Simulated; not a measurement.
# I6Tl2Pb2, PBE: a self-consistent calculation at fixed positions

Program: an electronic-structure code (development build), plane waves with its own PAW datasets. The cell is strained, with displaced atoms. It was generated, and needn't be a real material.

## Input

Lengths are in Å, energies in eV and positions fractional. Keys for the starting density, mixing and convergence are left out.

```yaml
crystal:
  lattice:
    - [4.592111, -0.028375, -0.017836]
    - [2.341715, -7.191098, -0.04618]
    - [0.045726, -0.059364, -11.400711]
  atoms:
    - { symbol: I, position: [0.913823, 0.142275, 0.746842] }
    - { symbol: I, position: [0.07395, 0.84879, 0.24454] }
    - { symbol: Tl, position: [0.256326, 0.500617, 0.750394] }
    - { symbol: Tl, position: [0.759442, 0.494431, 0.253308] }
    - { symbol: I, position: [0.65298, 0.708215, 0.949734] }
    - { symbol: I, position: [0.358415, 0.286422, 0.445039] }
    - { symbol: I, position: [0.360971, 0.280763, 0.061123] }
    - { symbol: I, position: [0.644842, 0.706788, 0.556071] }
    - { symbol: Pb, position: [0.993992, 0.993974, 0.002161] }
    - { symbol: Pb, position: [0.994973, 0.003653, 0.499771] }
kpoints:
  mp_grid: { grid: [4, 3, 2], shift: [0.0, 0.0, 0.0] }
magnetization:
  spin_polarized: false
scf:
  occupations: { method: fermi_dirac }
  lower_state_search: "off"
hamiltonian:
  pseudopotentials: { kind: paw }
  xc: pbe
basis:
  ecutwfc: 420
```

## Result

- Free energy: -91784.5216 eV per cell, -9178.4522 eV per atom (its zero depends on the PAW datasets)
- Energy extrapolated to zero smearing: -91784.5216 eV per cell
- Valence electrons: 156
- k-points at the start of the run: 14
- Spin: not polarised

Electrons near each atom are the smooth valence density's integral over a sphere (radii in Å: I 1.40, Tl 1.40, Pb 1.40). The spheres may overlap, only waves up to 11 Å⁻¹ are summed, and the values aren't ionic charges.

| Atom | Electrons |
|---|---|
| I 1 | 15.13 |
| I 2 | 15.13 |
| Tl 3 | 11.14 |
| Tl 4 | 11.14 |
| I 5 | 15.11 |
| I 6 | 15.11 |
| I 7 | 15.11 |
| I 8 | 15.10 |
| Pb 9 | 11.91 |
| Pb 10 | 11.89 |

Long-wave Fourier components of the smooth valence density, as the integral over the cell of the density times exp(-iG·r), in electrons:

| h k l | d, Å | Re | Im |
|---|---|---|---|
| 0 0 1 | 11.400 | -0.01 | -1.13 |
| 0 1 0 | 7.176 | 5.67 | -0.05 |
| 0 1 1 | 6.102 | 4.36 | 1.76 |
| 0 1 -1 | 6.045 | -2.55 | 1.51 |
| 0 0 2 | 5.700 | 16.8 | -3.03 |
| 0 1 2 | 4.486 | 13.8 | -0.64 |
| 0 1 -2 | 4.441 | 13.2 | 2.16 |
| 1 1 0 | 4.389 | 11.4 | 2.38 |
| 1 0 0 | 4.358 | 10.7 | 2.42 |
| 1 1 1 | 4.111 | 5.30 | 2.81 |
| 1 1 -1 | 4.082 | -6.49 | -0.43 |
| 1 0 1 | 4.076 | -7.31 | -0.41 |
| 1 0 -1 | 4.065 | 8.35 | 0.92 |
| 0 0 3 | 3.800 | -0.19 | -1.56 |

This state isn't known to be the ground state.
